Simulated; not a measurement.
# Ni, r2SCAN: a self-consistent calculation at fixed positions

Program: an electronic-structure code (development build), plane waves with its own PAW datasets. The system is an isolated atom, molecule or cluster in a periodic box.

## Input

Lengths are in Å, energies in eV and positions fractional. Keys for the starting density, mixing and convergence are left out.

```yaml
crystal:
  lattice:
    - [11.595007, 0.0, 0.0]
    - [0.0, 10.511221, 0.0]
    - [0.0, 0.0, 10.69098]
  atoms:
    - { symbol: Ni, position: [0.307079, 0.763547, 0.49727] }
kpoints:
  mp_grid: { grid: [1, 1, 1], shift: [0.0, 0.0, 0.0] }
magnetization:
  spin_polarized: false
scf:
  occupations: { method: fermi_dirac, width: 0.0758 }
  lower_state_search: "off"
hamiltonian:
  pseudopotentials: { kind: paw }
  xc: r2scan
basis:
  ecutwfc: 500
```

## Result

- Free energy: -5839.3468 eV per cell, -5839.3468 eV per atom (its zero depends on the PAW datasets)
- Energy extrapolated to zero smearing: -5839.1752 eV per cell
- Valence electrons: 18
- k-points at the start of the run: 1
- Spin: not polarised

Electrons near each atom are the smooth valence density's integral over a sphere (radii in Å: Ni 1.38). The spheres may overlap, only waves up to 11 Å⁻¹ are summed, and the values aren't ionic charges.

| Atom | Electrons |
|---|---|
| Ni 1 | 16.85 |

Long-wave Fourier components of the smooth valence density, as its integral over the cell times exp(-iG·r), in electrons:

| h k l | d, Å | Re | Im |
|---|---|---|---|
| 1 0 0 | 11.595 | -6.17 | -16.5 |
| 0 0 1 | 10.691 | -17.5 | -0.30 |
| 0 1 0 | 10.511 | 1.49 | 17.4 |
| 1 0 1 | 7.860 | 5.73 | 16.1 |
| 1 0 -1 | 7.860 | 6.28 | 15.9 |
| 1 1 0 | 7.788 | 15.4 | -7.34 |
| 1 -1 0 | 7.788 | -16.5 | 4.62 |
| 0 1 1 | 7.495 | -1.16 | -17.0 |
| 0 1 -1 | 7.495 | -1.74 | -16.9 |
| 1 1 1 | 6.295 | -15.2 | 6.90 |
| 1 1 -1 | 6.295 | -14.9 | 7.42 |
| 1 -1 1 | 6.295 | 16.1 | -4.23 |
| 1 -1 -1 | 6.295 | 16.0 | -4.78 |
| 2 0 0 | 5.798 | -12.4 | 10.8 |

A later search on this cell and these settings reached a state 3.8 meV per atom lower, so the state above isn't the ground state.
